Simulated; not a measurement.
# S7P2Hg2, PBE: a self-consistent calculation at fixed positions

Program: an electronic-structure code (development build), plane waves with its own PAW datasets. The cell is a slab in vacuum. It was generated, and needn't be a real material.

## Input

Lengths are in Å, energies in eV and positions fractional. Keys for the starting density, mixing and convergence are left out.

```yaml
crystal:
  lattice:
    - [5.751717, 0.0, 0.0]
    - [-2.755779, -5.461008, 0.0]
    - [0.0, 0.0, 16.25341]
  atoms:
    - { symbol: S, position: [0.681581, 0.822902, 0.162301] }
    - { symbol: S, position: [0.704368, 0.825307, 0.398167] }
    - { symbol: S, position: [0.072205, 0.420092, 0.10076] }
    - { symbol: S, position: [0.486846, 0.227635, 0.452604] }
    - { symbol: P, position: [0.081054, 0.084394, 0.135859] }
    - { symbol: P, position: [0.825715, 0.563627, 0.425648] }
    - { symbol: Hg, position: [0.72972, 0.47286, 0.186874] }
    - { symbol: Hg, position: [0.092602, 0.194221, 0.36705] }
    - { symbol: S, position: [0.284305, 0.104821, 0.233496] }
    - { symbol: S, position: [0.05708, 0.547062, 0.325797] }
    - { symbol: S, position: [0.221943, 0.021357, 0.035109] }
kpoints:
  mp_grid: { grid: [4, 4, 1], shift: [0.5, 0.5, 0.0] }
magnetization:
  spin_polarized: false
scf:
  occupations: { method: fermi_dirac, width: 0.0111 }
  lower_state_search: "off"
hamiltonian:
  pseudopotentials: { kind: paw }
  xc: pbe
basis:
  ecutwfc: 420
```

## Result

- Free energy: -35452.0277 eV per cell, -3222.9116 eV per atom (its zero depends on the PAW datasets)
- Energy extrapolated to zero smearing: -35452.0276 eV per cell
- Valence electrons: 92
- k-points at the start of the run: 8
- Spin: not polarised

Electrons near each atom are the smooth valence density's integral over a sphere (radii in Å: S 1.32, P 1.39, Hg 1.40). The spheres may overlap, only waves up to 11 Å⁻¹ are summed, and the values aren't ionic charges.

| Atom | Electrons |
|---|---|
| S 1 | 5.36 |
| S 2 | 5.39 |
| S 3 | 5.23 |
| S 4 | 5.26 |
| P 5 | 5.67 |
| P 6 | 4.88 |
| Hg 7 | 18.63 |
| Hg 8 | 18.72 |
| S 9 | 5.57 |
| S 10 | 5.38 |
| S 11 | 5.39 |

Long-wave Fourier components of the smooth valence density, as its integral over the cell times exp(-iG·r), in electrons:

| h k l | d, Å | Re | Im |
|---|---|---|---|
| 0 0 1 | 16.253 | -5.52 | -64.2 |
| 0 0 2 | 8.127 | -11.2 | 3.61 |
| 0 1 0 | 5.461 | -6.46 | -19.9 |
| 0 0 3 | 5.418 | -6.19 | -19.7 |
| 0 1 1 | 5.177 | -16.5 | 15.7 |
| 0 1 -1 | 5.177 | 10.2 | -1.51 |
| 1 0 0 | 5.135 | 16.6 | 4.46 |
| 1 -1 0 | 5.043 | 17.8 | -12.1 |
| 1 0 1 | 4.896 | 3.33 | -10.3 |
| 1 0 -1 | 4.896 | -9.75 | 14.9 |
| 1 -1 1 | 4.816 | -14.4 | -20.5 |
| 1 -1 -1 | 4.816 | 2.16 | 4.20 |
| 0 1 2 | 4.533 | 19.2 | 10.9 |
| 0 1 -2 | 4.533 | 1.41 | -9.14 |

This state isn't known to be the ground state.
